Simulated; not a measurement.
# Ni2P2, PBE: a self-consistent calculation at fixed positions

Program: an electronic-structure code (development build), plane waves with its own PAW datasets. The cell is a known structure type with other elements put in, at an estimated volume. It was generated, and needn't be a real material.

## Input

Lengths are in Å, energies in eV and positions fractional. Keys for the starting density, mixing and convergence are left out.

```yaml
crystal:
  lattice:
    - [4.95092665, 2.47546333, 2.47546333]
    - [2.47546333, 4.95092665, 2.47546333]
    - [2.47546333, 2.47546333, 4.95092665]
  atoms:
    - { symbol: Ni, position: [0.0, 0.0, 0.0], spin: 3.0 }
    - { symbol: Ni, position: [0.5, 0.5, 0.5], spin: 3.0 }
    - { symbol: P, position: [0.25, 0.25, 0.25] }
    - { symbol: P, position: [0.75, 0.75, 0.75] }
kpoints:
  mp_grid: { grid: [6, 6, 6], shift: [0.0, 0.0, 0.0] }
magnetization:
  spin_polarized: true
scf:
  occupations: { method: gaussian, width: 0.0495 }
hamiltonian:
  pseudopotentials: { kind: paw }
  xc: pbe
basis:
  ecutwfc: 420
```

## Result

- Free energy: -13190.7678 eV per cell, -3297.6919 eV per atom (its zero depends on the PAW datasets)
- Energy extrapolated to zero smearing: -13190.7661 eV per cell
- Valence electrons: 46
- k-points at the start of the run: 32
- Spin: collinear, with every site's spin moment under 0.01 μB

Electrons near each atom are the smooth valence density's integral over a sphere (radii in Å: Ni 1.38, P 1.39). The spheres may overlap, only waves up to 11 Å⁻¹ are summed, and the values aren't ionic charges.

| Atom | Electrons |
|---|---|
| Ni 1 | 17.61 |
| Ni 2 | 17.61 |
| P 3 | 4.37 |
| P 4 | 4.37 |

Long-wave Fourier components of the smooth valence density, as the integral over the cell of the density times exp(-iG·r), in electrons:

| h k l | d, Å | Re | Im |
|---|---|---|---|
| 2 2 2 | 2.858 | 23.5 | 0.00 |
| 0 1 1 | 2.858 | 23.5 | 0.00 |
| 1 0 1 | 2.858 | 23.5 | 0.00 |
| 1 1 0 | 2.858 | 23.5 | 0.00 |
| 1 1 2 | 2.475 | 26.3 | 0.00 |
| 1 2 1 | 2.475 | 26.3 | 0.00 |
| 2 1 1 | 2.475 | 26.3 | 0.00 |
| 2 3 3 | 1.750 | 18.6 | 0.00 |
| 3 2 3 | 1.750 | 18.6 | 0.00 |
| 3 3 2 | 1.750 | 18.6 | 0.00 |
| 0 1 -1 | 1.750 | 18.6 | 0.00 |
| 1 0 -1 | 1.750 | 18.6 | 0.00 |
| 1 -1 0 | 1.750 | 18.6 | 0.00 |
| 3 3 4 | 1.493 | 15.9 | 0.00 |

This state isn't known to be the ground state.
